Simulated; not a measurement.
# BaZn2P2F2, PBE: a self-consistent calculation at fixed positions

Program: an electronic-structure code (development build), plane waves with its own PAW datasets. The cell is a crystal's, with a point defect. It was generated, and needn't be a real material.

## Input

Lengths are in Å, energies in eV and positions fractional. Keys for the starting density, mixing and convergence are left out.

```yaml
crystal:
  lattice:
    - [4.292236, -0.011091, -0.007541]
    - [-0.011091, 4.286313, 0.013824]
    - [-0.017158, 0.031456, 9.745886]
  atoms:
    - { symbol: Ba, position: [0.766695, 0.750384, 0.682629] }
    - { symbol: Zn, position: [0.242434, 0.739424, 0.008933] }
    - { symbol: Zn, position: [0.738234, 0.251328, 0.027733] }
    - { symbol: P, position: [0.703327, 0.695832, 0.144833] }
    - { symbol: P, position: [0.194283, 0.243574, 0.847118] }
    - { symbol: F, position: [0.280316, 0.720954, 0.514396] }
    - { symbol: F, position: [0.741854, 0.273729, 0.481861] }
kpoints:
  mp_grid: { grid: [4, 4, 2], shift: [0.5, 0.0, 0.0] }
magnetization:
  spin_polarized: false
scf:
  occupations: { method: fermi_dirac }
  lower_state_search: "off"
hamiltonian:
  pseudopotentials: { kind: paw }
  xc: pbe
basis:
  ecutwfc: 420
```

## Result

- Free energy: -15716.2343 eV per cell, -2245.1763 eV per atom (its zero depends on the PAW datasets)
- Energy extrapolated to zero smearing: -15716.1149 eV per cell
- Valence electrons: 58
- k-points at the start of the run: 16
- Spin: not polarised

Electrons near each atom are the smooth valence density's integral over a sphere (radii in Å: Ba 1.40, Zn 1.40, P 1.39, F 0.96). The spheres may overlap, only waves up to 11 Å⁻¹ are summed, and the values aren't ionic charges.

| Atom | Electrons |
|---|---|
| Ba 1 | 7.32 |
| Zn 2 | 11.16 |
| Zn 3 | 11.23 |
| P 4 | 4.30 |
| P 5 | 4.26 |
| F 6 | 6.57 |
| F 7 | 6.52 |

Long-wave Fourier components of the smooth valence density, as its integral over the cell times exp(-iG·r), in electrons:

| h k l | d, Å | Re | Im |
|---|---|---|---|
| 0 0 1 | 9.746 | 10.6 | 5.26 |
| 0 0 2 | 4.873 | 26.5 | -8.82 |
| 1 0 0 | 4.292 | -0.99 | 5.54 |
| 0 1 0 | 4.286 | -3.69 | 5.27 |
| 1 0 -1 | 3.933 | -0.82 | -4.01 |
| 0 1 1 | 3.933 | -1.97 | -1.04 |
| 1 0 1 | 3.923 | 2.96 | -0.15 |
| 0 1 -1 | 3.914 | 3.54 | -2.74 |
| 0 0 3 | 3.249 | 5.22 | -7.84 |
| 0 1 2 | 3.229 | 4.59 | -0.98 |
| 1 0 -2 | 3.227 | -8.28 | -4.11 |
| 1 0 2 | 3.215 | 4.24 | -1.54 |
| 0 1 -2 | 3.208 | -9.35 | -2.68 |
| 1 -1 0 | 3.041 | -20.5 | 0.50 |

This state isn't known to be the ground state.
